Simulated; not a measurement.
# Ho4In2Rb4, PBE: a self-consistent calculation at fixed positions

Program: an electronic-structure code (development build), plane waves with its own PAW datasets. The cell is disordered. It was generated, and needn't be a real material.

## Input

Lengths are in Å, energies in eV and positions fractional. Keys for the starting density, mixing and convergence are left out.

```yaml
crystal:
  lattice:
    - [6.035549, -1.177547, -0.58642]
    - [1.139622, 7.444823, 0.862775]
    - [0.887865, -0.422857, 7.335352]
  atoms:
    - { symbol: Ho, position: [0.832138, 0.596733, 0.787211] }
    - { symbol: Ho, position: [0.616722, 0.200615, 0.941754] }
    - { symbol: Ho, position: [0.802172, 0.448041, 0.223028] }
    - { symbol: Ho, position: [0.525476, 0.766981, 0.326165] }
    - { symbol: In, position: [0.066885, 0.169525, 0.876114] }
    - { symbol: In, position: [0.876293, 0.226712, 0.556746] }
    - { symbol: Rb, position: [0.04375, 0.848829, 0.147966] }
    - { symbol: Rb, position: [0.330795, 0.461387, 0.665269] }
    - { symbol: Rb, position: [0.269672, 0.255302, 0.274221] }
    - { symbol: Rb, position: [0.373975, 0.897993, 0.732492] }
kpoints:
  mp_grid: { grid: [3, 3, 3], shift: [0.5, 0.0, 0.5] }
magnetization:
  spin_polarized: false
scf:
  occupations: { method: fermi_dirac }
  lower_state_search: "off"
hamiltonian:
  pseudopotentials: { kind: paw }
  xc: pbe
basis:
  ecutwfc: 420
```

## Result

- Free energy: -69525.7055 eV per cell, -6952.5705 eV per atom (its zero depends on the PAW datasets)
- Energy extrapolated to zero smearing: -69524.2769 eV per cell
- Valence electrons: 146
- k-points at the start of the run: 14
- Spin: not polarised

Electrons near each atom are the smooth valence density's integral over a sphere (radii in Å: Ho 1.40, In 1.40, Rb 1.40). The spheres may overlap, only waves up to 11 Å⁻¹ are summed, and the values aren't ionic charges.

| Atom | Electrons |
|---|---|
| Ho 1 | 18.95 |
| Ho 2 | 19.09 |
| Ho 3 | 19.07 |
| Ho 4 | 18.98 |
| In 5 | 11.70 |
| In 6 | 11.58 |
| Rb 7 | 7.56 |
| Rb 8 | 7.58 |
| Rb 9 | 7.56 |
| Rb 10 | 7.55 |

Long-wave Fourier components of the smooth valence density, as its integral over the cell times exp(-iG·r), in electrons:

| h k l | d, Å | Re | Im |
|---|---|---|---|
| 0 1 0 | 7.549 | -15.8 | -15.2 |
| 0 0 1 | 7.375 | 12.9 | 2.42 |
| 1 0 0 | 6.165 | -1.04 | 31.9 |
| 0 1 1 | 5.490 | 17.2 | -11.0 |
| 0 1 -1 | 5.084 | -6.49 | -18.2 |
| 1 -1 0 | 4.906 | -14.2 | -10.6 |
| 1 0 1 | 4.821 | 6.20 | 20.4 |
| 1 1 0 | 4.654 | -4.29 | -36.9 |
| 1 0 -1 | 4.644 | 2.28 | -2.25 |
| 1 -1 -1 | 4.122 | -11.1 | -28.5 |
| 1 1 1 | 4.078 | -13.9 | 12.5 |
| 1 -1 1 | 4.048 | 1.12 | -29.3 |
| 1 1 -1 | 3.807 | 15.7 | 16.7 |
| 0 2 0 | 3.774 | -24.2 | -8.39 |

This state isn't known to be the ground state.
